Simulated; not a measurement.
# Mn12Dy, PBE: a self-consistent calculation at fixed positions

Program: an electronic-structure code (development build), plane waves with its own PAW datasets. The cell matches entry 2310319 of the Crystallography Open Database, at 0.995 times its volume per atom.

## Input

Lengths are in Å, energies in eV and positions fractional. Keys for the starting density, mixing and convergence are left out.

```yaml
crystal:
  lattice:
    - [0.0, 0.0, 4.752546]
    - [4.328212, -4.328212, 2.376273]
    - [4.328212, 4.328212, -2.376273]
  atoms:
    - { symbol: Mn, position: [0.5, 0.781, 0.781] }
    - { symbol: Mn, position: [0.281, 0.219, 0.781] }
    - { symbol: Mn, position: [0.5, 0.219, 0.219] }
    - { symbol: Mn, position: [0.719, 0.781, 0.219] }
    - { symbol: Mn, position: [0.5, 0.0, 0.5] }
    - { symbol: Mn, position: [0.5, 0.5, 0.0] }
    - { symbol: Mn, position: [0.0, 0.0, 0.5] }
    - { symbol: Mn, position: [0.0, 0.5, 0.0] }
    - { symbol: Dy, position: [0.0, 0.0, 0.0] }
    - { symbol: Mn, position: [0.0, 0.349, 0.349] }
    - { symbol: Mn, position: [0.349, 0.651, 0.349] }
    - { symbol: Mn, position: [0.0, 0.651, 0.651] }
    - { symbol: Mn, position: [0.651, 0.349, 0.651] }
kpoints:
  mp_grid: { grid: [4, 3, 3], shift: [0.0, 0.0, 0.0] }
magnetization:
  spin_polarized: false
scf:
  occupations: { method: fermi_dirac }
  lower_state_search: "off"
hamiltonian:
  pseudopotentials: { kind: paw }
  xc: pbe
basis:
  ecutwfc: 420
```

## Result

- Free energy: -57385.3656 eV per cell, -4414.2589 eV per atom (its zero depends on the PAW datasets)
- Energy extrapolated to zero smearing: -57384.6697 eV per cell
- Valence electrons: 200
- k-points at the start of the run: 14
- Spin: not polarised

Electrons near each atom are the smooth valence density's integral over a sphere (radii in Å: Mn 1.40, Dy 1.40). The spheres may overlap, only waves up to 11 Å⁻¹ are summed, and the values aren't ionic charges.

| Atom | Electrons |
|---|---|
| Mn 1 | 14.75 |
| Mn 2 | 14.75 |
| Mn 3 | 14.75 |
| Mn 4 | 14.75 |
| Mn 5 | 14.98 |
| Mn 6 | 14.98 |
| Mn 7 | 14.98 |
| Mn 8 | 14.98 |
| Dy 9 | 17.98 |
| Mn 10 | 14.53 |
| Mn 11 | 14.53 |
| Mn 12 | 14.53 |
| Mn 13 | 14.53 |

Long-wave Fourier components of the smooth valence density, as its integral over the cell times exp(-iG·r), in electrons:

| h k l | d, Å | Re | Im |
|---|---|---|---|
| 0 0 1 | 6.121 | -3.60 | 0.00 |
| 0 1 0 | 6.121 | -3.60 | 0.00 |
| 0 1 1 | 4.328 | -15.3 | 0.00 |
| 0 1 -1 | 4.328 | -15.3 | 0.00 |
| 1 0 0 | 4.166 | -3.65 | 0.00 |
| 1 0 -1 | 4.166 | -3.65 | 0.00 |
| 1 1 0 | 4.166 | -3.65 | 0.00 |
| 1 1 -1 | 4.166 | -3.65 | 0.00 |
| 0 0 2 | 3.061 | 2.43 | 0.00 |
| 0 2 0 | 3.061 | 2.43 | 0.00 |
| 1 0 1 | 3.002 | 9.08 | 0.00 |
| 1 0 -2 | 3.002 | 9.08 | 0.00 |
| 1 1 1 | 3.002 | 9.08 | 0.00 |
| 1 1 -2 | 3.002 | 9.08 | 0.00 |

This state isn't known to be the ground state.
